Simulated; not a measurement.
# NbO6Ba2La, r2SCAN: a self-consistent calculation at fixed positions

Program: an electronic-structure code (development build), plane waves with its own PAW datasets. The cell is a known structure type with other elements put in, at an estimated volume. It was generated, and needn't be a real material.

## Input

Lengths are in Å, energies in eV and positions fractional. Keys for the starting density, mixing and convergence are left out.

```yaml
crystal:
  lattice:
    - [0.0, 6.089465, 0.0]
    - [6.089465, 0.0, 0.0]
    - [3.044733, 3.044733, -4.315411]
  atoms:
    - { symbol: Nb, position: [0.5, 0.5, 0.0] }
    - { symbol: O, position: [0.292, 0.242, 0.0] }
    - { symbol: O, position: [0.242, 0.708, 0.0] }
    - { symbol: O, position: [0.708, 0.758, 0.0] }
    - { symbol: O, position: [0.758, 0.292, 0.0] }
    - { symbol: Ba, position: [0.75, 0.25, 0.5] }
    - { symbol: Ba, position: [0.25, 0.75, 0.5] }
    - { symbol: O, position: [0.271, 0.271, 0.458] }
    - { symbol: O, position: [0.729, 0.729, 0.542] }
    - { symbol: La, position: [0.0, 0.0, 0.0] }
kpoints:
  mp_grid: { grid: [4, 4, 4], shift: [0.0, 0.0, 0.5] }
magnetization:
  spin_polarized: false
scf:
  occupations: { method: methfessel_paxton, width: 0.2303 }
  lower_state_search: "off"
hamiltonian:
  pseudopotentials: { kind: paw }
  xc: r2scan
basis:
  ecutwfc: 500
```

## Result

- Free energy: -26185.8172 eV per cell, -2618.5817 eV per atom (its zero depends on the PAW datasets)
- Energy extrapolated to zero smearing: -26185.8172 eV per cell
- Valence electrons: 80
- k-points at the start of the run: 12
- Spin: not polarised

Electrons near each atom are the smooth valence density's integral over a sphere (radii in Å: Nb 1.40, O 0.95, Ba 1.40, La 1.40). The spheres may overlap, only waves up to 11 Å⁻¹ are summed, and the values aren't ionic charges.

| Atom | Electrons |
|---|---|
| Nb 1 | 11.90 |
| O 2 | 5.74 |
| O 3 | 5.74 |
| O 4 | 5.74 |
| O 5 | 5.74 |
| Ba 6 | 7.33 |
| Ba 7 | 7.33 |
| O 8 | 5.75 |
| O 9 | 5.75 |
| La 10 | 8.49 |

Long-wave Fourier components of the smooth valence density, as the integral over the cell of the density times exp(-iG·r), in electrons:

| h k l | d, Å | Re | Im |
|---|---|---|---|
| 0 1 1 | 4.976 | -6.19 | 0.00 |
| 1 0 1 | 4.976 | -6.19 | 0.00 |
| 0 1 0 | 4.976 | -6.19 | 0.00 |
| 1 0 0 | 4.976 | -6.19 | 0.00 |
| 0 0 1 | 4.315 | 15.4 | 0.00 |
| 1 1 1 | 4.306 | 14.6 | 0.00 |
| 1 -1 0 | 4.306 | 14.6 | 0.00 |
| 1 1 2 | 3.048 | 8.71 | 0.00 |
| 1 -1 1 | 3.048 | 8.71 | 0.00 |
| 1 -1 -1 | 3.048 | 8.71 | 0.00 |
| 1 1 0 | 3.048 | 8.71 | 0.00 |
| 0 2 1 | 3.045 | 9.94 | 0.00 |
| 2 0 1 | 3.045 | 9.94 | 0.00 |
| 0 1 2 | 2.601 | -0.98 | 0.00 |

This state isn't known to be the ground state.
